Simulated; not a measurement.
# RbZn4As3, r2SCAN: a self-consistent calculation at fixed positions

Program: an electronic-structure code (development build), plane waves with its own PAW datasets. The cell is a known structure type with other elements put in, at an estimated volume, with no exact symmetry. It was generated, and needn't be a real material.

## Input

Lengths are in Å, energies in eV and positions fractional. Keys for the starting density, mixing and convergence are left out.

```yaml
crystal:
  lattice:
    - [4.21202289, 0.0211136, -0.00684817]
    - [0.0211136, 4.2930163, -0.04719325]
    - [-0.01700065, -0.11715175, 10.17674413]
  atoms:
    - { symbol: Rb, position: [0.991107, 0.994713, 0.498736] }
    - { symbol: Zn, position: [0.066048, 0.427053, 0.170973] }
    - { symbol: Zn, position: [0.487775, 0.988027, 0.16025] }
    - { symbol: Zn, position: [0.983393, 0.475369, 0.825589] }
    - { symbol: Zn, position: [0.515476, 0.026315, 0.825786] }
    - { symbol: As, position: [0.472637, 0.477777, 0.313523] }
    - { symbol: As, position: [0.548195, 0.496402, 0.7089] }
    - { symbol: As, position: [0.035502, 0.962188, 0.984641] }
kpoints:
  mp_grid: { grid: [4, 4, 2], shift: [0.0, 0.5, 0.5] }
magnetization:
  spin_polarized: false
scf:
  occupations: { method: fermi_dirac }
  lower_state_search: "off"
hamiltonian:
  pseudopotentials: { kind: paw }
  xc: r2scan
basis:
  ecutwfc: 500
```

## Result

- Free energy: -31176.3614 eV per cell, -3897.0452 eV per atom (its zero depends on the PAW datasets)
- Energy extrapolated to zero smearing: -31176.3605 eV per cell
- Valence electrons: 102
- k-points at the start of the run: 16
- Spin: not polarised

Electrons near each atom are the smooth valence density's integral over a sphere (radii in Å: Rb 1.40, Zn 1.40, As 1.40). The spheres may overlap, only waves up to 11 Å⁻¹ are summed, and the values aren't ionic charges.

| Atom | Electrons |
|---|---|
| Rb 1 | 7.46 |
| Zn 2 | 11.25 |
| Zn 3 | 11.12 |
| Zn 4 | 11.40 |
| Zn 5 | 11.29 |
| As 6 | 14.15 |
| As 7 | 14.36 |
| As 8 | 14.14 |

Long-wave Fourier components of the smooth valence density, as its integral over the cell times exp(-iG·r), in electrons:

| h k l | d, Å | Re | Im |
|---|---|---|---|
| 0 0 1 | 10.175 | 19.0 | 2.59 |
| 0 0 2 | 5.087 | -23.2 | 4.29 |
| 0 1 0 | 4.292 | -5.72 | -5.70 |
| 1 0 0 | 4.212 | -6.85 | -3.53 |
| 0 1 -1 | 3.987 | 16.4 | 0.43 |
| 0 1 1 | 3.923 | 12.5 | 0.11 |
| 1 0 -1 | 3.896 | 23.0 | -5.58 |
| 1 0 1 | 3.887 | 1.61 | -3.12 |
| 0 0 3 | 3.392 | -12.1 | -3.68 |
| 0 1 -2 | 3.317 | 32.3 | 8.96 |
| 1 0 -2 | 3.249 | 31.9 | -3.12 |
| 0 1 2 | 3.245 | 31.9 | 5.78 |
| 1 0 2 | 3.239 | 28.5 | -1.57 |
| 1 1 0 | 3.021 | 0.69 | -0.82 |

This state isn't known to be the ground state.
